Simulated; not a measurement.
# La4In4Mg2, a composed functional: a self-consistent calculation at fixed positions

Program: an electronic-structure code (development build), plane waves with its own PAW datasets. The cell is a known structure type with other elements put in, at an estimated volume. It was generated, and needn't be a real material.

## Input

Lengths are in Å, energies in eV and positions fractional. Keys for the starting density, mixing and convergence are left out.

```yaml
crystal:
  lattice:
    - [8.166608, 0.0, 0.0]
    - [0.0, 8.166608, 0.0]
    - [0.0, 0.0, 4.468661]
  atoms:
    - { symbol: La, position: [0.17314, 0.67314, 0.5] }
    - { symbol: La, position: [0.32686, 0.17314, 0.5] }
    - { symbol: La, position: [0.82686, 0.32686, 0.5] }
    - { symbol: La, position: [0.67314, 0.82686, 0.5] }
    - { symbol: In, position: [0.37478, 0.87478, 0.0] }
    - { symbol: In, position: [0.12522, 0.37478, 0.0] }
    - { symbol: In, position: [0.62522, 0.12522, 0.0] }
    - { symbol: In, position: [0.87478, 0.62522, 0.0] }
    - { symbol: Mg, position: [0.0, 0.0, 0.0] }
    - { symbol: Mg, position: [0.5, 0.5, 0.0] }
kpoints:
  mp_grid: { grid: [1, 1, 2], shift: [0, 0, 0] }
magnetization:
  spin_polarized: false
scf:
  occupations: { method: fermi_dirac }
hamiltonian:
  pseudopotentials: { kind: paw }
  xc: { exchange: pbe, correlation: pbe, exx: { coeff: 0.059 } }
basis:
  ecutwfc: 420
```

## Result

The hybrid ran on the mesh above. Its free energy and density were then corrected to a 3×3×4 mesh, by adding the change that a PBE run showed between the two meshes.

- Free energy: -51249.8016 eV per cell, -5124.9802 eV per atom (its zero depends on the PAW datasets)
- Valence electrons: 116
- k-points at the start of the run: 2
- Spin: not polarised

Electrons near each atom are the smooth valence density's integral over a sphere (radii in Å: La 1.40, In 1.40, Mg 1.40). The spheres may overlap, only waves up to 11 Å⁻¹ are summed, and the values aren't ionic charges.

| Atom | Electrons |
|---|---|
| La 1 | 8.19 |
| La 2 | 8.19 |
| La 3 | 8.19 |
| La 4 | 8.19 |
| In 5 | 11.61 |
| In 6 | 11.61 |
| In 7 | 11.61 |
| In 8 | 11.61 |
| Mg 9 | 8.79 |
| Mg 10 | 8.79 |

Long-wave Fourier components of the smooth valence density, as the integral over the cell of the density times exp(-iG·r), in electrons:

| h k l | d, Å | Re | Im |
|---|---|---|---|
| 1 1 0 | 5.775 | -11.3 | 0.00 |
| 1 -1 0 | 5.775 | -11.3 | 0.00 |
| 0 0 1 | 4.469 | 29.7 | 0.00 |
| 0 2 0 | 4.083 | 2.17 | 0.00 |
| 2 0 0 | 4.083 | 2.17 | 0.00 |
| 1 2 0 | 3.652 | 9.77 | 0.00 |
| 1 -2 0 | 3.652 | -9.77 | 0.00 |
| 2 1 0 | 3.652 | -9.77 | 0.00 |
| 2 -1 0 | 3.652 | 9.77 | 0.00 |
| 1 1 1 | 3.534 | 2.41 | 0.00 |
| 1 1 -1 | 3.534 | 2.41 | 0.00 |
| 1 -1 1 | 3.534 | 2.41 | 0.00 |
| 1 -1 -1 | 3.534 | 2.41 | 0.00 |
| 0 2 1 | 3.014 | 23.0 | 0.00 |

This state isn't known to be the ground state.
